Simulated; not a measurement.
# Ru4Ge4Lu4, PBE: a self-consistent calculation at fixed positions

Program: an electronic-structure code (development build), plane waves with its own PAW datasets. The cell matches entry 1521568 of the Crystallography Open Database, at 0.987 times its volume per atom.

## Input

Lengths are in Å, energies in eV and positions fractional. Keys for the starting density, mixing and convergence are left out.

```yaml
crystal:
  lattice:
    - [6.839939, 0.0, 0.0]
    - [0.0, 4.239747, 0.0]
    - [0.0, 0.0, 7.271977]
  atoms:
    - { symbol: Ru, position: [0.158, 0.25, 0.562] }
    - { symbol: Ru, position: [0.342, 0.75, 0.062] }
    - { symbol: Ru, position: [0.658, 0.25, 0.938] }
    - { symbol: Ru, position: [0.842, 0.75, 0.438] }
    - { symbol: Ge, position: [0.794, 0.25, 0.612] }
    - { symbol: Ge, position: [0.706, 0.75, 0.112] }
    - { symbol: Ge, position: [0.294, 0.25, 0.888] }
    - { symbol: Ge, position: [0.206, 0.75, 0.388] }
    - { symbol: Lu, position: [0.495, 0.25, 0.309] }
    - { symbol: Lu, position: [0.005, 0.75, 0.809] }
    - { symbol: Lu, position: [0.995, 0.25, 0.191] }
    - { symbol: Lu, position: [0.505, 0.75, 0.691] }
kpoints:
  mp_grid: { grid: [3, 4, 3], shift: [0.0, 0.5, 0.0] }
magnetization:
  spin_polarized: false
scf:
  occupations: { method: fermi_dirac }
  lower_state_search: "off"
hamiltonian:
  pseudopotentials: { kind: paw }
  xc: pbe
basis:
  ecutwfc: 420
```

## Result

- Free energy: -99632.5867 eV per cell, -8302.7156 eV per atom (its zero depends on the PAW datasets)
- Energy extrapolated to zero smearing: -99632.4287 eV per cell
- Valence electrons: 220
- k-points at the start of the run: 8
- Spin: not polarised

Electrons near each atom are the smooth valence density's integral over a sphere (radii in Å: Ru 1.40, Ge 1.40, Lu 1.40). The spheres may overlap, only waves up to 11 Å⁻¹ are summed, and the values aren't ionic charges.

| Atom | Electrons |
|---|---|
| Ru 1 | 15.38 |
| Ru 2 | 15.38 |
| Ru 3 | 15.38 |
| Ru 4 | 15.38 |
| Ge 5 | 13.38 |
| Ge 6 | 13.38 |
| Ge 7 | 13.38 |
| Ge 8 | 13.38 |
| Lu 9 | 22.97 |
| Lu 10 | 22.97 |
| Lu 11 | 22.97 |
| Lu 12 | 22.97 |

Long-wave Fourier components of the smooth valence density, as its integral over the cell times exp(-iG·r), in electrons:

| h k l | d, Å | Re | Im |
|---|---|---|---|
| 1 0 1 | 4.982 | -5.84 | 0.00 |
| 1 0 -1 | 4.982 | -5.84 | 0.00 |
| 0 1 1 | 3.663 | -26.0 | 0.00 |
| 0 1 -1 | 3.663 | 26.0 | 0.00 |
| 0 0 2 | 3.636 | -17.0 | 0.00 |
| 2 0 0 | 3.420 | 20.7 | 0.00 |
| 1 1 1 | 3.229 | 3.33 | 0.00 |
| 1 1 -1 | 3.229 | 3.33 | 0.00 |
| 1 -1 1 | 3.229 | -3.33 | 0.00 |
| 1 -1 -1 | 3.229 | -3.33 | 0.00 |
| 1 0 2 | 3.211 | 15.5 | 0.00 |
| 1 0 -2 | 3.211 | -15.5 | 0.00 |
| 2 0 1 | 3.095 | 4.52 | 0.00 |
| 2 0 -1 | 3.095 | -4.52 | 0.00 |

This state isn't known to be the ground state.
